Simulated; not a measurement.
# BaO, PBE: a self-consistent calculation at fixed positions

Program: an electronic-structure code (development build), plane waves with its own PAW datasets. The cell matches entry 9008599 of the Crystallography Open Database, at 0.966 times its volume per atom.

## Input

Lengths are in Å, energies in eV and positions fractional. Keys for the starting density, mixing and convergence are left out.

```yaml
crystal:
  lattice:
    - [0.0, 2.729611, 2.729611]
    - [2.729611, 0.0, 2.729611]
    - [2.729611, 2.729611, 0.0]
  atoms:
    - { symbol: Ba, position: [0.0, 0.0, 0.0] }
    - { symbol: O, position: [0.5, 0.5, 0.5] }
kpoints:
  mp_grid: { grid: [6, 6, 6], shift: [0.0, 0.0, 0.0] }
magnetization:
  spin_polarized: false
scf:
  occupations: { method: fermi_dirac }
  lower_state_search: "off"
hamiltonian:
  pseudopotentials: { kind: paw }
  xc: pbe
basis:
  ecutwfc: 420
```

## Result

- Free energy: -6519.5081 eV per cell, -3259.7541 eV per atom (its zero depends on the PAW datasets)
- Energy extrapolated to zero smearing: -6519.5081 eV per cell
- Valence electrons: 16
- k-points at the start of the run: 16
- Spin: not polarised

Electrons near each atom are the smooth valence density's integral over a sphere (radii in Å: Ba 1.40, O 0.95). The spheres may overlap, only waves up to 11 Å⁻¹ are summed, and the values aren't ionic charges.

| Atom | Electrons |
|---|---|
| Ba 1 | 7.45 |
| O 2 | 5.60 |

Long-wave Fourier components of the smooth valence density, as its integral over the cell times exp(-iG·r), in electrons:

| h k l | d, Å | Re | Im |
|---|---|---|---|
| 0 0 1 | 3.152 | -0.98 | 0.00 |
| 0 1 0 | 3.152 | -0.98 | 0.00 |
| 1 0 0 | 3.152 | -0.98 | 0.00 |
| 1 1 1 | 3.152 | -0.98 | 0.00 |
| 0 1 1 | 2.730 | 7.21 | 0.00 |
| 1 0 1 | 2.730 | 7.21 | 0.00 |
| 1 1 0 | 2.730 | 7.21 | 0.00 |
| 1 2 1 | 1.930 | 3.56 | 0.00 |
| 2 1 1 | 1.930 | 3.56 | 0.00 |
| 0 1 -1 | 1.930 | 3.56 | 0.00 |
| 1 0 -1 | 1.930 | 3.56 | 0.00 |
| 1 1 2 | 1.930 | 3.56 | 0.00 |
| 1 -1 0 | 1.930 | 3.56 | 0.00 |
| 0 1 2 | 1.646 | -2.02 | 0.00 |

This state isn't known to be the ground state.
